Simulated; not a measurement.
# Zn6Ge3La2, a composed functional: a self-consistent calculation at fixed positions

Program: an electronic-structure code (development build), plane waves with its own PAW datasets. The cell is a slab in vacuum. It was generated, and needn't be a real material.

## Input

Lengths are in Å, energies in eV and positions fractional. Keys for the starting density, mixing and convergence are left out.

```yaml
crystal:
  lattice:
    - [7.566239, 0.0, 0.0]
    - [-3.78918, -7.721511, 0.0]
    - [0.0, 0.0, 11.827665]
  atoms:
    - { symbol: Zn, position: [0.931433, 0.059383, 0.137838] }
    - { symbol: Zn, position: [0.774281, 0.771268, 0.028092] }
    - { symbol: Zn, position: [0.150617, 0.933493, 0.088422] }
    - { symbol: Ge, position: [0.973182, 0.340113, 0.055241] }
    - { symbol: Ge, position: [0.545771, 0.486903, 0.131426] }
    - { symbol: Ge, position: [0.267013, 0.782915, 0.240707] }
    - { symbol: La, position: [0.586939, 0.160472, 0.164361] }
    - { symbol: La, position: [0.202281, 0.394914, 0.275896] }
    - { symbol: Zn, position: [0.955185, 0.598242, 0.142316] }
    - { symbol: Zn, position: [0.270557, 0.276425, 0.000675] }
    - { symbol: Zn, position: [0.607363, 0.801558, 0.232423] }
kpoints:
  mp_grid: { grid: [3, 3, 1], shift: [0.5, 0.5, 0.0] }
magnetization:
  spin_polarized: false
scf:
  occupations: { method: fermi_dirac, width: 0.0253 }
  lower_state_search: "off"
hamiltonian:
  pseudopotentials: { kind: paw }
  xc: { exchange: r2scan, correlation: pbe }
basis:
  ecutwfc: 500
```

## Result

- Free energy: -45380.5716 eV per cell, -4125.5065 eV per atom (its zero depends on the PAW datasets)
- Energy extrapolated to zero smearing: -45380.5707 eV per cell
- Valence electrons: 136
- k-points at the start of the run: 5
- Spin: not polarised

Electrons near each atom are the smooth valence density's integral over a sphere (radii in Å: Zn 1.40, Ge 1.40, La 1.40). The spheres may overlap, only waves up to 11 Å⁻¹ are summed, and the values aren't ionic charges.

| Atom | Electrons |
|---|---|
| Zn 1 | 11.33 |
| Zn 2 | 11.07 |
| Zn 3 | 11.22 |
| Ge 4 | 13.01 |
| Ge 5 | 12.98 |
| Ge 6 | 12.92 |
| La 7 | 8.18 |
| La 8 | 8.18 |
| Zn 9 | 11.19 |
| Zn 10 | 11.01 |
| Zn 11 | 11.09 |

Long-wave Fourier components of the smooth valence density, as its integral over the cell times exp(-iG·r), in electrons:

| h k l | d, Å | Re | Im |
|---|---|---|---|
| 0 0 1 | 11.828 | 75.9 | -84.8 |
| 0 1 0 | 7.721 | -4.83 | 5.34 |
| 1 -1 0 | 6.797 | 14.6 | 6.85 |
| 1 0 0 | 6.792 | 12.9 | -5.15 |
| 0 1 1 | 6.466 | 11.2 | -5.26 |
| 0 1 -1 | 6.466 | -15.7 | -9.16 |
| 0 0 2 | 5.914 | -4.49 | -63.9 |
| 1 -1 1 | 5.893 | 26.1 | -2.35 |
| 1 -1 -1 | 5.893 | 12.6 | -7.89 |
| 1 0 1 | 5.890 | 13.5 | 3.60 |
| 1 0 -1 | 5.890 | 20.5 | 6.07 |
| 0 1 2 | 4.695 | -0.95 | -21.2 |
| 0 1 -2 | 4.695 | -3.15 | -21.3 |
| 1 -1 2 | 4.461 | 11.8 | -14.9 |

This state isn't known to be the ground state.
